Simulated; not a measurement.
# LiGe4, PBE: a self-consistent calculation at fixed positions

Program: an electronic-structure code (development build), plane waves with its own PAW datasets. The system is an isolated atom, molecule or cluster in a periodic box.

## Input

Lengths are in Å, energies in eV and positions fractional. Keys for the starting density, mixing and convergence are left out.

```yaml
crystal:
  lattice:
    - [14.237203, 0.0, 0.0]
    - [0.0, 12.397902, 0.0]
    - [0.0, 0.0, 12.034354]
  atoms:
    - { symbol: Li, position: [0.499929311, 0.498373088, 0.499988993], spin: 0.4 }
    - { symbol: Ge, position: [0.404150081, 0.386731496, 0.404454754], spin: 0.4 }
    - { symbol: Ge, position: [0.657351673, 0.496357953, 0.465100548], spin: 0.4 }
    - { symbol: Ge, position: [0.593520962, 0.613268504, 0.595545246], spin: 0.4 }
    - { symbol: Ge, position: [0.342648327, 0.50393413, 0.532395347], spin: 0.4 }
kpoints:
  mp_grid: { grid: [1, 1, 1], shift: [0.0, 0.0, 0.0] }
magnetization:
  spin_polarized: true
scf:
  occupations: { method: methfessel_paxton, width: 0.0248 }
hamiltonian:
  pseudopotentials: { kind: paw }
  xc: pbe
basis:
  ecutwfc: 420
total_charge: -1
```

## Result

- Free energy: -17380.1821 eV per cell, -3476.0364 eV per atom (its zero depends on the PAW datasets)
- Energy extrapolated to zero smearing: -17380.1821 eV per cell
- Valence electrons: 60
- k-points at the start of the run: 1
- Spin: collinear, with every site's spin moment under 0.01 μB

Electrons near each atom are the smooth valence density's integral over a sphere (radii in Å: Li 1.40, Ge 1.40). The spheres may overlap, only waves up to 11 Å⁻¹ are summed, and the values aren't ionic charges.

| Atom | Electrons |
|---|---|
| Li 1 | 3.40 |
| Ge 2 | 12.77 |
| Ge 3 | 12.74 |
| Ge 4 | 12.74 |
| Ge 5 | 12.76 |

Long-wave Fourier components of the smooth valence density, as its integral over the cell times exp(-iG·r), in electrons:

| h k l | d, Å | Re | Im |
|---|---|---|---|
| 1 0 0 | 14.237 | -41.1 | -0.17 |
| 0 1 0 | 12.398 | -51.3 | -0.01 |
| 0 0 1 | 12.034 | -52.4 | -0.21 |
| 1 1 0 | 9.350 | 25.0 | 0.07 |
| 1 -1 0 | 9.350 | 43.7 | 0.19 |
| 1 0 1 | 9.191 | 31.7 | 0.23 |
| 1 0 -1 | 9.191 | 39.3 | 0.13 |
| 0 1 1 | 8.635 | 35.5 | 0.21 |
| 0 1 -1 | 8.635 | 55.5 | -0.20 |
| 1 1 1 | 7.383 | -13.0 | -0.10 |
| 1 1 -1 | 7.383 | -32.5 | -0.09 |
| 1 -1 1 | 7.383 | -43.9 | -0.31 |
| 1 -1 -1 | 7.383 | -31.1 | -0.06 |
| 2 0 0 | 7.119 | 1.87 | 0.15 |

This state isn't known to be the ground state.
